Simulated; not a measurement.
# Li2K2As6, PBE: a self-consistent calculation at fixed positions

Program: an electronic-structure code (development build), plane waves with its own PAW datasets. The cell is a known structure type with other elements put in, at an estimated volume. It was generated, and needn't be a real material.

## Input

Lengths are in Å, energies in eV and positions fractional. Keys for the starting density, mixing and convergence are left out.

```yaml
crystal:
  lattice:
    - [6.756091, 0.0, 0.0]
    - [-3.378045, 5.850957, 0.0]
    - [0.0, -3.900634, 6.022243]
  atoms:
    - { symbol: Li, position: [0.2909, 0.5818, 0.8727] }
    - { symbol: Li, position: [0.7909, 0.5818, 0.3727] }
    - { symbol: K, position: [0.0, 0.0, 0.0] }
    - { symbol: K, position: [0.5, 0.0, 0.5] }
    - { symbol: As, position: [0.1244, 0.4923, 0.2247] }
    - { symbol: As, position: [0.7324, 0.8568, 0.2247] }
    - { symbol: As, position: [0.3679, 0.1003, 0.2247] }
    - { symbol: As, position: [0.2324, 0.1003, 0.7247] }
    - { symbol: As, position: [0.8679, 0.4923, 0.7247] }
    - { symbol: As, position: [0.6244, 0.8568, 0.7247] }
kpoints:
  mp_grid: { grid: [3, 4, 3], shift: [0.5, 0.0, 0.5] }
magnetization:
  spin_polarized: false
scf:
  occupations: { method: fermi_dirac }
  lower_state_search: "off"
hamiltonian:
  pseudopotentials: { kind: paw }
  xc: pbe
basis:
  ecutwfc: 420
```

## Result

- Free energy: -32609.7310 eV per cell, -3260.9731 eV per atom (its zero depends on the PAW datasets)
- Energy extrapolated to zero smearing: -32609.5669 eV per cell
- Valence electrons: 114
- k-points at the start of the run: 19
- Spin: not polarised

Electrons near each atom are the smooth valence density's integral over a sphere (radii in Å: Li 1.40, K 1.40, As 1.40). The spheres may overlap, only waves up to 11 Å⁻¹ are summed, and the values aren't ionic charges.

| Atom | Electrons |
|---|---|
| Li 1 | 2.60 |
| Li 2 | 2.60 |
| K 3 | 8.44 |
| K 4 | 8.44 |
| As 5 | 13.72 |
| As 6 | 13.72 |
| As 7 | 13.72 |
| As 8 | 13.72 |
| As 9 | 13.72 |
| As 10 | 13.72 |

Long-wave Fourier components of the smooth valence density, as its integral over the cell times exp(-iG·r), in electrons:

| h k l | d, Å | Re | Im |
|---|---|---|---|
| 1 0 -1 | 4.911 | 20.8 | -5.97 |
| 0 1 0 | 4.911 | 20.8 | 5.97 |
| 1 -1 1 | 4.911 | 20.8 | 5.98 |
| 0 1 -2 | 3.575 | 3.53 | 3.30 |
| 1 0 1 | 3.575 | 3.53 | -3.30 |
| 1 -1 -1 | 3.575 | 3.54 | 3.30 |
| 2 -1 0 | 3.378 | -15.0 | 0.00 |
| 1 1 -1 | 3.378 | -15.0 | 0.00 |
| 1 -2 1 | 3.378 | -15.0 | 0.00 |
| 0 0 2 | 3.011 | -46.9 | -15.1 |
| 2 -1 1 | 2.946 | 46.2 | 7.42 |
| 2 -1 -1 | 2.946 | -46.2 | 7.41 |
| 1 1 0 | 2.946 | -46.2 | -7.42 |
| 1 1 -2 | 2.946 | 46.2 | -7.41 |

This state isn't known to be the ground state.
